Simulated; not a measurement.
# TiS2, PBE: a self-consistent calculation at fixed positions

Program: an electronic-structure code (development build), plane waves with its own PAW datasets. The cell is a known structure type with other elements put in, then strained and with its atoms displaced. It was generated, and needn't be a real material.

## Input

Lengths are in Å, energies in eV and positions fractional. Keys for the starting density, mixing and convergence are left out.

```yaml
crystal:
  lattice:
    - [3.370355, 0.003215, -0.020813]
    - [-1.682393, 2.952742, -0.016729]
    - [-0.035317, -0.053169, 5.735449]
  atoms:
    - { symbol: Ti, position: [0.998395, 0.998555, 0.017198] }
    - { symbol: S, position: [0.339989, 0.65703, 0.249632] }
    - { symbol: S, position: [0.662915, 0.334924, 0.745674] }
kpoints:
  mp_grid: { grid: [6, 6, 3], shift: [0.0, 0.5, 0.0] }
magnetization:
  spin_polarized: false
scf:
  occupations: { method: gaussian, width: 0.0104 }
hamiltonian:
  pseudopotentials: { kind: paw }
  xc: pbe
basis:
  ecutwfc: 420
```

## Result

- Free energy: -4307.5669 eV per cell, -1435.8556 eV per atom (its zero depends on the PAW datasets)
- Energy extrapolated to zero smearing: -4307.5669 eV per cell
- Valence electrons: 24
- k-points at the start of the run: 54
- Spin: not polarised

Electrons near each atom are the smooth valence density's integral over a sphere (radii in Å: Ti 1.40, S 1.32). The spheres may overlap, only waves up to 11 Å⁻¹ are summed, and the values aren't ionic charges.

| Atom | Electrons |
|---|---|
| Ti 1 | 11.09 |
| S 2 | 5.44 |
| S 3 | 5.28 |

Long-wave Fourier components of the smooth valence density, as its integral over the cell times exp(-iG·r), in electrons:

| h k l | d, Å | Re | Im |
|---|---|---|---|
| 0 0 1 | 5.734 | 9.94 | -1.06 |
| 0 1 0 | 2.954 | 4.41 | 0.00 |
| 1 0 0 | 2.929 | 4.43 | 0.09 |
| 1 -1 0 | 2.925 | 4.87 | 0.10 |
| 0 0 2 | 2.867 | 1.98 | -1.65 |
| 0 1 -1 | 2.646 | 2.94 | 0.72 |
| 1 0 -1 | 2.630 | 9.81 | 0.65 |
| 1 -1 -1 | 2.607 | 2.79 | 0.88 |
| 0 1 1 | 2.607 | 9.67 | -0.47 |
| 1 -1 1 | 2.604 | 9.89 | -0.73 |
| 1 0 1 | 2.588 | 2.99 | -0.64 |
| 0 1 -2 | 2.077 | 5.84 | 1.09 |
| 1 0 -2 | 2.070 | 5.96 | 1.11 |
| 1 -1 -2 | 2.049 | 5.53 | 0.99 |

This state isn't known to be the ground state.
